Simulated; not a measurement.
# H3MgRb, PBEsol: a self-consistent calculation at fixed positions

Program: an electronic-structure code (development build), plane waves with its own PAW datasets. The cell is a known structure type with other elements put in, at an estimated volume. It was generated, and needn't be a real material.

## Input

Lengths are in Å, energies in eV and positions fractional. Keys for the starting density, mixing and convergence are left out.

```yaml
crystal:
  lattice:
    - [4.191048, 0.0, 0.0]
    - [0.0, 4.191048, 0.0]
    - [0.0, 0.0, 4.191048]
  atoms:
    - { symbol: H, position: [0.0, 0.5, 0.5] }
    - { symbol: H, position: [0.5, 0.0, 0.5] }
    - { symbol: H, position: [0.5, 0.5, 0.0] }
    - { symbol: Mg, position: [0.5, 0.5, 0.5] }
    - { symbol: Rb, position: [0.0, 0.0, 0.0] }
kpoints:
  mp_grid: { grid: [4, 4, 4], shift: [0.0, 0.0, 0.0] }
magnetization:
  spin_polarized: false
scf:
  occupations: { method: fermi_dirac, width: 0.06 }
  lower_state_search: "off"
hamiltonian:
  pseudopotentials: { kind: paw }
  xc: pbesol
basis:
  ecutwfc: 420
```

## Result

- Free energy: -5177.2099 eV per cell, -1035.4420 eV per atom (its zero depends on the PAW datasets)
- Energy extrapolated to zero smearing: -5177.2099 eV per cell
- Valence electrons: 22
- k-points at the start of the run: 10
- Spin: not polarised

Electrons near each atom are the smooth valence density's integral over a sphere (radii in Å: H 0.66, Mg 1.40, Rb 1.40). The spheres may overlap, only waves up to 11 Å⁻¹ are summed, and the values aren't ionic charges.

| Atom | Electrons |
|---|---|
| H 1 | 0.62 |
| H 2 | 0.62 |
| H 3 | 0.62 |
| Mg 4 | 8.87 |
| Rb 5 | 7.46 |

Long-wave Fourier components of the smooth valence density, as the integral over the cell of the density times exp(-iG·r), in electrons:

| h k l | d, Å | Re | Im |
|---|---|---|---|
| 0 0 1 | 4.191 | -3.12 | 0.00 |
| 0 1 0 | 4.191 | -3.12 | 0.00 |
| 1 0 0 | 4.191 | -3.12 | 0.00 |
| 0 1 1 | 2.963 | 10.3 | 0.00 |
| 0 1 -1 | 2.963 | 10.3 | 0.00 |
| 1 0 1 | 2.963 | 10.3 | 0.00 |
| 1 0 -1 | 2.963 | 10.3 | 0.00 |
| 1 1 0 | 2.963 | 10.3 | 0.00 |
| 1 -1 0 | 2.963 | 10.3 | 0.00 |
| 1 1 1 | 2.420 | -1.58 | 0.00 |
| 1 1 -1 | 2.420 | -1.58 | 0.00 |
| 1 -1 1 | 2.420 | -1.58 | 0.00 |
| 1 -1 -1 | 2.420 | -1.58 | 0.00 |
| 0 0 2 | 2.095 | 9.55 | 0.00 |

This state isn't known to be the ground state.
